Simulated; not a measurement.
# F6Be3, a composed functional: a self-consistent calculation at fixed positions

Program: an electronic-structure code (development build), plane waves with its own PAW datasets. The cell is a slab in vacuum. It was generated, and needn't be a real material.

## Input

Lengths are in Å, energies in eV and positions fractional. Keys for the starting density, mixing and convergence are left out.

```yaml
crystal:
  lattice:
    - [4.623547, 0.0, 0.0]
    - [-2.328678, -6.455036, 0.0]
    - [0.0, 0.0, 19.27304586]
  atoms:
    - { symbol: F, position: [0.520599, 0.08338, 0.47291093] }
    - { symbol: F, position: [0.810911, 0.463235, 0.45787371] }
    - { symbol: F, position: [0.10751, 0.535056, 0.55896956] }
    - { symbol: F, position: [0.339996, 0.705719, 0.45491016] }
    - { symbol: F, position: [0.245873, 0.326053, 0.46781615] }
    - { symbol: F, position: [0.79065, 0.871935, 0.5202239] }
    - { symbol: Be, position: [0.535145, 0.286294, 0.44103045] }
    - { symbol: Be, position: [0.108673, 0.511703, 0.48265851] }
    - { symbol: Be, position: [0.632579, 0.898531, 0.46341477] }
kpoints:
  mp_grid: { grid: [4, 3, 1], shift: [0.5, 0.0, 0.0] }
magnetization:
  spin_polarized: false
scf:
  occupations: { method: methfessel_paxton, width: 0.1946 }
  lower_state_search: "off"
hamiltonian:
  pseudopotentials: { kind: paw }
  xc: { exchange: rpbe, correlation: pbe }
efield:
  axis: 3
  dipole_correction: true
  amplitude: -0.107
basis:
  ecutwfc: 420
```

## Result

- Free energy: -5150.8587 eV per cell, -572.3176 eV per atom (its zero depends on the PAW datasets)
- Energy extrapolated to zero smearing: -5150.8590 eV per cell
- Valence electrons: 48
- k-points at the start of the run: 6
- Spin: not polarised

Electrons near each atom are the smooth valence density's integral over a sphere (radii in Å: F 0.96, Be 1.31). The spheres may overlap, only waves up to 11 Å⁻¹ are summed, and the values aren't ionic charges.

| Atom | Electrons |
|---|---|
| F 1 | 6.82 |
| F 2 | 6.90 |
| F 3 | 6.76 |
| F 4 | 6.85 |
| F 5 | 6.80 |
| F 6 | 6.78 |
| Be 7 | 5.30 |
| Be 8 | 7.18 |
| Be 9 | 5.88 |

Long-wave Fourier components of the smooth valence density, as its integral over the cell times exp(-iG·r), in electrons:

| h k l | d, Å | Re | Im |
|---|---|---|---|
| 0 0 1 | 19.273 | -46.1 | -3.91 |
| 0 0 2 | 9.636 | 40.7 | 7.48 |
| 0 1 0 | 6.455 | -8.29 | 1.77 |
| 0 0 3 | 6.424 | -32.7 | -10.4 |
| 0 1 1 | 6.121 | 5.80 | -1.54 |
| 0 1 -1 | 6.121 | 9.21 | -1.70 |
| 0 1 2 | 5.363 | -2.03 | 0.90 |
| 0 1 -2 | 5.363 | -8.57 | 1.51 |
| 0 0 4 | 4.818 | 23.3 | 12.7 |
| 0 1 3 | 4.553 | -2.49 | 0.17 |
| 0 1 -3 | 4.553 | 6.69 | -1.36 |
| 1 -1 0 | 4.356 | -9.11 | 6.70 |
| 1 0 0 | 4.349 | -1.08 | -2.71 |
| 1 -1 1 | 4.249 | 7.14 | -5.68 |

This state isn't known to be the ground state.
